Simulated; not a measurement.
# Pt2Pb4, revPBE: a self-consistent calculation at fixed positions

Program: an electronic-structure code (development build), plane waves with its own PAW datasets. The cell is a known structure type with other elements put in, then strained and with its atoms displaced. It was generated, and needn't be a real material.

## Input

Lengths are in Å, energies in eV and positions fractional. Keys for the starting density, mixing and convergence are left out.

```yaml
crystal:
  lattice:
    - [-0.02252, 0.032864, 5.492894]
    - [3.350334, -3.355351, 2.7125]
    - [3.359783, 3.342281, -2.740106]
  atoms:
    - { symbol: Pt, position: [0.235522, 0.015796, 0.965656] }
    - { symbol: Pt, position: [0.780191, 0.025145, 0.993452] }
    - { symbol: Pb, position: [0.645592, 0.538285, 0.829859] }
    - { symbol: Pb, position: [0.162629, 0.191126, 0.479365] }
    - { symbol: Pb, position: [0.340179, 0.50249, 0.179541] }
    - { symbol: Pb, position: [0.84821, 0.835338, 0.513579] }
kpoints:
  mp_grid: { grid: [4, 4, 4], shift: [0.5, 0.5, 0.0] }
magnetization:
  spin_polarized: false
scf:
  occupations: { method: fermi_dirac }
  lower_state_search: "off"
hamiltonian:
  pseudopotentials: { kind: paw }
  xc: revpbe
basis:
  ecutwfc: 420
```

## Result

- Free energy: -72733.5560 eV per cell, -12122.2593 eV per atom (its zero depends on the PAW datasets)
- Energy extrapolated to zero smearing: -72733.5083 eV per cell
- Valence electrons: 92
- k-points at the start of the run: 32
- Spin: not polarised

Electrons near each atom are the smooth valence density's integral over a sphere (radii in Å: Pt 1.40, Pb 1.40). The spheres may overlap, only waves up to 11 Å⁻¹ are summed, and the values aren't ionic charges.

| Atom | Electrons |
|---|---|
| Pt 1 | 17.22 |
| Pt 2 | 17.22 |
| Pb 3 | 12.19 |
| Pb 4 | 12.18 |
| Pb 5 | 12.15 |
| Pb 6 | 12.20 |

Long-wave Fourier components of the smooth valence density, as its integral over the cell times exp(-iG·r), in electrons:

| h k l | d, Å | Re | Im |
|---|---|---|---|
| 0 1 0 | 4.761 | 17.3 | -1.82 |
| 0 0 1 | 4.743 | 17.4 | 2.97 |
| 1 0 0 | 4.280 | 3.43 | -1.07 |
| 1 0 -1 | 4.267 | 1.64 | 0.94 |
| 1 1 0 | 4.233 | 4.02 | -0.44 |
| 1 1 -1 | 4.231 | 2.75 | -1.73 |
| 0 1 -1 | 3.365 | 11.7 | -4.93 |
| 0 1 1 | 3.355 | 5.95 | 1.98 |
| 2 1 -1 | 2.746 | 8.64 | 4.34 |
| 1 -1 0 | 2.658 | 23.6 | 2.29 |
| 1 -1 -1 | 2.652 | -17.2 | -1.33 |
| 1 0 1 | 2.643 | -16.8 | 0.24 |
| 1 0 -2 | 2.634 | 16.8 | 1.15 |
| 1 1 1 | 2.629 | 23.0 | -2.19 |

This state isn't known to be the ground state.
